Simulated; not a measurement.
# Ag3SGa, r2SCAN: a self-consistent calculation at fixed positions

Program: an electronic-structure code (development build), plane waves with its own PAW datasets. The cell is a known structure type with other elements put in, then strained and with its atoms displaced. It was generated, and needn't be a real material.

## Input

Lengths are in Å, energies in eV and positions fractional. Keys for the starting density, mixing and convergence are left out.

```yaml
crystal:
  lattice:
    - [4.496581, 0.087633, 0.180958]
    - [0.087633, 4.598456, -0.031248]
    - [0.180958, -0.031248, 4.44988]
  atoms:
    - { symbol: Ag, position: [0.532841, 0.878498, 0.007497] }
    - { symbol: Ag, position: [0.018801, 0.537569, 0.894982] }
    - { symbol: Ag, position: [0.888179, 0.012627, 0.524732] }
    - { symbol: S, position: [0.018004, 0.032988, 0.032979] }
    - { symbol: Ga, position: [0.503776, 0.499019, 0.496814] }
kpoints:
  mp_grid: { grid: [4, 4, 4], shift: [0.0, 0.5, 0.5] }
magnetization:
  spin_polarized: false
scf:
  occupations: { method: fermi_dirac }
  lower_state_search: "off"
hamiltonian:
  pseudopotentials: { kind: paw }
  xc: r2scan
basis:
  ecutwfc: 500
```

## Result

- Free energy: -27505.8769 eV per cell, -5501.1754 eV per atom (its zero depends on the PAW datasets)
- Energy extrapolated to zero smearing: -27505.8394 eV per cell
- Valence electrons: 76
- k-points at the start of the run: 32
- Spin: not polarised

Electrons near each atom are the smooth valence density's integral over a sphere (radii in Å: Ag 1.40, S 1.32, Ga 1.40). The spheres may overlap, only waves up to 11 Å⁻¹ are summed, and the values aren't ionic charges.

| Atom | Electrons |
|---|---|
| Ag 1 | 18.32 |
| Ag 2 | 18.29 |
| Ag 3 | 18.35 |
| S 4 | 5.87 |
| Ga 5 | 11.79 |

Long-wave Fourier components of the smooth valence density, as its integral over the cell times exp(-iG·r), in electrons:

| h k l | d, Å | Re | Im |
|---|---|---|---|
| 0 1 0 | 4.595 | 4.94 | 12.4 |
| 1 0 0 | 4.483 | 5.41 | 11.2 |
| 0 0 1 | 4.439 | 5.72 | 10.2 |
| 1 0 1 | 3.291 | -0.63 | 2.32 |
| 1 1 0 | 3.274 | -0.75 | 4.26 |
| 0 1 -1 | 3.219 | -0.07 | 18.8 |
| 0 1 1 | 3.167 | -2.91 | 5.35 |
| 1 -1 0 | 3.147 | 1.02 | 18.4 |
| 1 0 -1 | 3.033 | -0.11 | -16.7 |
| 1 1 1 | 2.697 | -38.2 | -15.6 |
| 1 -1 1 | 2.654 | -29.8 | -5.20 |
| 1 1 -1 | 2.577 | -29.3 | -4.60 |
| 1 -1 -1 | 2.489 | -28.5 | 6.41 |
| 0 2 0 | 2.298 | 28.1 | 3.33 |

This state isn't known to be the ground state.
